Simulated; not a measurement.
# Bi3Pd3Mn3, a composed functional: a self-consistent calculation at fixed positions

Program: an electronic-structure code (development build), plane waves with its own PAW datasets. The cell is a known structure type with other elements put in, then strained and with its atoms displaced. It was generated, and needn't be a real material.

## Input

Lengths are in Å, energies in eV and positions fractional. Keys for the starting density, mixing and convergence are left out.

```yaml
crystal:
  lattice:
    - [3.721456, 6.37586, 0.107886]
    - [-3.721478, 6.375873, 0.084707]
    - [0.012488, 0.05991, 3.967097]
  atoms:
    - { symbol: Bi, position: [0.35611, 0.306148, 0.023577] }
    - { symbol: Bi, position: [0.710371, 0.68134, 0.973546] }
    - { symbol: Bi, position: [0.98804, 0.012586, 0.507824] }
    - { symbol: Pd, position: [0.22217, 0.741274, 0.028039] }
    - { symbol: Pd, position: [0.748394, 0.007674, 0.03435] }
    - { symbol: Pd, position: [0.004137, 0.255529, 0.94371] }
    - { symbol: Mn, position: [0.575056, 0.401, 0.523899] }
    - { symbol: Mn, position: [0.389166, 0.00942, 0.532542] }
    - { symbol: Mn, position: [0.016503, 0.611401, 0.510199] }
kpoints:
  mp_grid: { grid: [3, 3, 5], shift: [0.0, 0.5, 0.5] }
magnetization:
  spin_polarized: false
scf:
  occupations: { method: methfessel_paxton, width: 0.2382 }
  lower_state_search: "off"
hamiltonian:
  pseudopotentials: { kind: paw }
  xc: { exchange: { b88: 0.16, rpbe: 0.84 }, correlation: pbesol }
basis:
  ecutwfc: 420
```

## Result

- Free energy: -69989.6916 eV per cell, -7776.6324 eV per atom (its zero depends on the PAW datasets)
- Energy extrapolated to zero smearing: -69989.6695 eV per cell
- Valence electrons: 144
- k-points at the start of the run: 23
- Spin: not polarised

Electrons near each atom are the smooth valence density's integral over a sphere (radii in Å: Bi 1.40, Pd 1.40, Mn 1.40). The spheres may overlap, only waves up to 11 Å⁻¹ are summed, and the values aren't ionic charges.

| Atom | Electrons |
|---|---|
| Bi 1 | 12.96 |
| Bi 2 | 12.91 |
| Bi 3 | 13.06 |
| Pd 4 | 17.21 |
| Pd 5 | 17.45 |
| Pd 6 | 17.29 |
| Mn 7 | 13.96 |
| Mn 8 | 14.02 |
| Mn 9 | 14.10 |

Long-wave Fourier components of the smooth valence density, as its integral over the cell times exp(-iG·r), in electrons:

| h k l | d, Å | Re | Im |
|---|---|---|---|
| 0 1 0 | 6.428 | 9.82 | -2.14 |
| 1 0 0 | 6.427 | 11.5 | -0.88 |
| 1 1 0 | 6.374 | 4.65 | 10.3 |
| 0 0 1 | 3.966 | 14.7 | 5.11 |
| 1 -1 0 | 3.721 | 1.06 | -2.86 |
| 1 2 0 | 3.690 | -5.78 | -1.66 |
| 2 1 0 | 3.690 | 1.94 | -7.44 |
| 1 1 1 | 3.414 | 7.56 | -1.08 |
| 1 0 1 | 3.406 | 3.53 | 6.30 |
| 0 1 1 | 3.390 | 6.95 | -1.81 |
| 0 1 -1 | 3.360 | -2.29 | 2.42 |
| 1 0 -1 | 3.344 | 5.73 | 1.41 |
| 1 1 -1 | 3.322 | -12.7 | 5.34 |
| 0 2 0 | 3.214 | 0.05 | -5.70 |

This state isn't known to be the ground state.
